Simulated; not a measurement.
# Br6Y2, r2SCAN: a self-consistent calculation at fixed positions

Program: an electronic-structure code (development build), plane waves with its own PAW datasets. The cell is a known structure type with other elements put in, then strained and with its atoms displaced. It was generated, and needn't be a real material.

## Input

Lengths are in Å, energies in eV and positions fractional. Keys for the starting density, mixing and convergence are left out.

```yaml
crystal:
  lattice:
    - [6.879386, 0.003403, 0.01504]
    - [-3.436746, 5.979966, 0.000624]
    - [-3.424728, 2.00093, 6.388808]
  atoms:
    - { symbol: Br, position: [0.047493, 0.586464, 0.258391] }
    - { symbol: Br, position: [0.411444, 0.244097, 0.248575] }
    - { symbol: Br, position: [0.764441, 0.939589, 0.231885] }
    - { symbol: Br, position: [0.954863, 0.434587, 0.780381] }
    - { symbol: Br, position: [0.575867, 0.783991, 0.780218] }
    - { symbol: Br, position: [0.218654, 0.075675, 0.739602] }
    - { symbol: "Y", position: [0.15108, 0.842176, 0.46426] }
    - { symbol: "Y", position: [0.802946, 0.202501, 0.51099] }
kpoints:
  mp_grid: { grid: [3, 3, 3], shift: [0.5, 0.5, 0.5] }
magnetization:
  spin_polarized: false
scf:
  occupations: { method: fermi_dirac }
  lower_state_search: "off"
hamiltonian:
  pseudopotentials: { kind: paw }
  xc: r2scan
basis:
  ecutwfc: 500
```

## Result

- Free energy: -24492.7571 eV per cell, -3061.5946 eV per atom (its zero depends on the PAW datasets)
- Energy extrapolated to zero smearing: -24492.7571 eV per cell
- Valence electrons: 64
- k-points at the start of the run: 14
- Spin: not polarised

Electrons near each atom are the smooth valence density's integral over a sphere (radii in Å: Br 1.40, Y 1.40). The spheres may overlap, only waves up to 11 Å⁻¹ are summed, and the values aren't ionic charges.

| Atom | Electrons |
|---|---|
| Br 1 | 6.25 |
| Br 2 | 6.22 |
| Br 3 | 6.14 |
| Br 4 | 6.15 |
| Br 5 | 6.13 |
| Br 6 | 6.12 |
| Y 7 | 8.90 |
| Y 8 | 8.82 |

Long-wave Fourier components of the smooth valence density, as the integral over the cell of the density times exp(-iG·r), in electrons:

| h k l | d, Å | Re | Im |
|---|---|---|---|
| 0 0 1 | 6.394 | -15.2 | -1.35 |
| 0 1 0 | 5.706 | 8.76 | -0.90 |
| 1 0 0 | 5.705 | 10.1 | 0.73 |
| 1 -1 -1 | 5.689 | 14.1 | 4.90 |
| 0 1 1 | 5.082 | -5.81 | 1.46 |
| 1 -1 0 | 5.068 | -9.77 | -2.23 |
| 1 0 -1 | 5.054 | -7.59 | 1.06 |
| 1 0 1 | 3.747 | -5.80 | -0.05 |
| 0 1 -1 | 3.736 | -6.15 | 1.77 |
| 1 -1 -2 | 3.732 | -8.90 | 0.88 |
| 1 1 0 | 3.451 | 0.45 | 0.62 |
| 1 -2 -1 | 3.449 | 1.73 | 2.31 |
| 2 -1 -1 | 3.440 | -0.21 | 2.15 |
| 0 1 2 | 3.233 | -0.31 | -2.08 |

This state isn't known to be the ground state.
